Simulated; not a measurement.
# Se8Zn2La2, a composed functional: a self-consistent calculation at fixed positions

Program: an electronic-structure code (development build), plane waves with its own PAW datasets. The cell is a slab in vacuum. It was generated, and needn't be a real material.

## Input

Lengths are in Å, energies in eV and positions fractional. Keys for the starting density, mixing and convergence are left out.

```yaml
crystal:
  lattice:
    - [6.373965, 0.0, 0.0]
    - [3.297272, -7.688832, 0.0]
    - [0.0, 0.0, 21.80209735]
  atoms:
    - { symbol: Se, position: [0.052376, 0.097116, 0.5692911] }
    - { symbol: Se, position: [0.982358, 0.520454, 0.50552801] }
    - { symbol: Se, position: [0.903389, 0.923778, 0.42179312] }
    - { symbol: Se, position: [0.442789, 0.677465, 0.60378279] }
    - { symbol: Se, position: [0.444744, 0.798023, 0.44913437] }
    - { symbol: Se, position: [0.559587, 0.32096, 0.4895427] }
    - { symbol: Se, position: [0.660147, 0.954803, 0.59065112] }
    - { symbol: Se, position: [0.096863, 0.240228, 0.40021633] }
    - { symbol: Zn, position: [0.952465, 0.1462, 0.46710476] }
    - { symbol: Zn, position: [0.631931, 0.759381, 0.53479049] }
    - { symbol: La, position: [0.272243, 0.324866, 0.61012925] }
    - { symbol: La, position: [0.248127, 0.549884, 0.38987075] }
kpoints:
  mp_grid: { grid: [3, 3, 1], shift: [0.0, 0.5, 0.0] }
magnetization:
  spin_polarized: false
scf:
  occupations: { method: fermi_dirac }
  lower_state_search: "off"
hamiltonian:
  pseudopotentials: { kind: paw }
  xc: { exchange: r2scan, correlation: pbesol }
efield:
  axis: 3
  dipole_correction: true
basis:
  ecutwfc: 500
```

## Result

- Free energy: -63086.4238 eV per cell, -5257.2020 eV per atom (its zero depends on the PAW datasets)
- Energy extrapolated to zero smearing: -63086.2531 eV per cell
- Valence electrons: 174
- k-points at the start of the run: 5
- Spin: not polarised

Electrons near each atom are the smooth valence density's integral over a sphere (radii in Å: Se 1.40, Zn 1.40, La 1.40). The spheres may overlap, only waves up to 11 Å⁻¹ are summed, and the values aren't ionic charges.

| Atom | Electrons |
|---|---|
| Se 1 | 14.97 |
| Se 2 | 15.00 |
| Se 3 | 14.96 |
| Se 4 | 14.95 |
| Se 5 | 15.00 |
| Se 6 | 14.96 |
| Se 7 | 15.07 |
| Se 8 | 15.21 |
| Zn 9 | 12.09 |
| Zn 10 | 12.15 |
| La 11 | 8.07 |
| La 12 | 8.09 |

Long-wave Fourier components of the smooth valence density, as its integral over the cell times exp(-iG·r), in electrons:

| h k l | d, Å | Re | Im |
|---|---|---|---|
| 0 0 1 | 21.802 | -154 | 2.75 |
| 0 0 2 | 10.901 | 102 | -3.28 |
| 0 1 0 | 7.689 | 12.7 | 0.93 |
| 0 0 3 | 7.267 | -40.6 | 0.60 |
| 0 1 1 | 7.251 | -17.8 | 1.35 |
| 0 1 -1 | 7.251 | -4.56 | -2.73 |
| 0 1 2 | 6.283 | 16.4 | -3.03 |
| 0 1 -2 | 6.283 | -4.17 | 2.65 |
| 1 1 0 | 5.918 | 0.55 | -17.0 |
| 1 0 0 | 5.858 | 5.45 | -0.10 |
| 1 1 1 | 5.711 | 1.88 | 11.3 |
| 1 1 -1 | 5.711 | -3.53 | 20.9 |
| 1 0 1 | 5.657 | -10.2 | -21.4 |
| 1 0 -1 | 5.657 | -0.52 | 14.3 |

This state isn't known to be the ground state.
